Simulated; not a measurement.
# O3TiSm, ωPBEh: a self-consistent calculation at fixed positions

Program: an electronic-structure code (development build), plane waves with its own PAW datasets. The cell is a known structure type with other elements put in, at an estimated volume. It was generated, and needn't be a real material.

## Input

Lengths are in Å, energies in eV and positions fractional. Keys for the starting density, mixing and convergence are left out.

```yaml
crystal:
  lattice:
    - [3.922812, 0.0, 0.0]
    - [0.0, 3.922812, 0.0]
    - [0.0, 0.0, 3.922812]
  atoms:
    - { symbol: O, position: [0.5, 0.5, 0.0] }
    - { symbol: O, position: [0.0, 0.5, 0.5] }
    - { symbol: O, position: [0.5, 0.0, 0.5] }
    - { symbol: Ti, position: [0.5, 0.5, 0.5], spin: 1.0 }
    - { symbol: Sm, position: [0.0, 0.0, 0.0], spin: 5.0 }
kpoints:
  mp_grid: { grid: [3, 3, 3], shift: [0, 0, 0] }
magnetization:
  spin_polarized: true
scf:
  occupations: { method: fermi_dirac }
hamiltonian:
  pseudopotentials: { kind: paw }
  xc: wpbeh
basis:
  ecutwfc: 420
```

## Result

The hybrid ran on the mesh above. Its free energy and density were then corrected to a 5×5×5 mesh, by adding the change that a PBE run showed between the two meshes.

- Free energy: -12451.8370 eV per cell, -2490.3674 eV per atom (its zero depends on the PAW datasets)
- Valence electrons: 46
- Spin: collinear
- Total spin moment of the cell: about 6.2 μB

Electrons near each atom are the smooth valence density's integral over a sphere (radii in Å: O 0.95, Ti 1.40, Sm 1.40). The spheres may overlap, only waves up to 11 Å⁻¹ are summed, and the values aren't ionic charges. The spin moments are the program's own, from other spheres that don't overlap.

| Atom | Electrons | Spin moment, μB |
|---|---|---|
| O 1 | 5.78 | -0.03 |
| O 2 | 5.78 | -0.03 |
| O 3 | 5.78 | -0.03 |
| Ti 4 | 11.96 | 0.16 |
| Sm 5 | 13.71 | 5.66 |

Long-wave Fourier components of the smooth valence density, as the integral over the cell of the density times exp(-iG·r), in electrons:

| h k l | d, Å | Re | Im |
|---|---|---|---|
| 0 0 1 | 3.923 | -2.82 | 0.00 |
| 0 1 0 | 3.923 | -2.82 | 0.00 |
| 1 0 0 | 3.923 | -2.82 | 0.00 |
| 0 1 1 | 2.774 | 10.5 | 0.00 |
| 0 1 -1 | 2.774 | 10.5 | 0.00 |
| 1 0 1 | 2.774 | 10.5 | 0.00 |
| 1 0 -1 | 2.774 | 10.5 | 0.00 |
| 1 1 0 | 2.774 | 10.5 | 0.00 |
| 1 -1 0 | 2.774 | 10.5 | 0.00 |
| 1 1 1 | 2.265 | 11.6 | 0.00 |
| 1 1 -1 | 2.265 | 11.6 | 0.00 |
| 1 -1 1 | 2.265 | 11.7 | 0.00 |
| 1 -1 -1 | 2.265 | 11.7 | 0.00 |
| 0 0 2 | 1.961 | 18.6 | 0.00 |

This state isn't known to be the ground state. The atoms' spin moments are those before the correction to the finer mesh. A hybrid can settle in a wrong state on a partly filled d or f shell, so these values are doubtful.
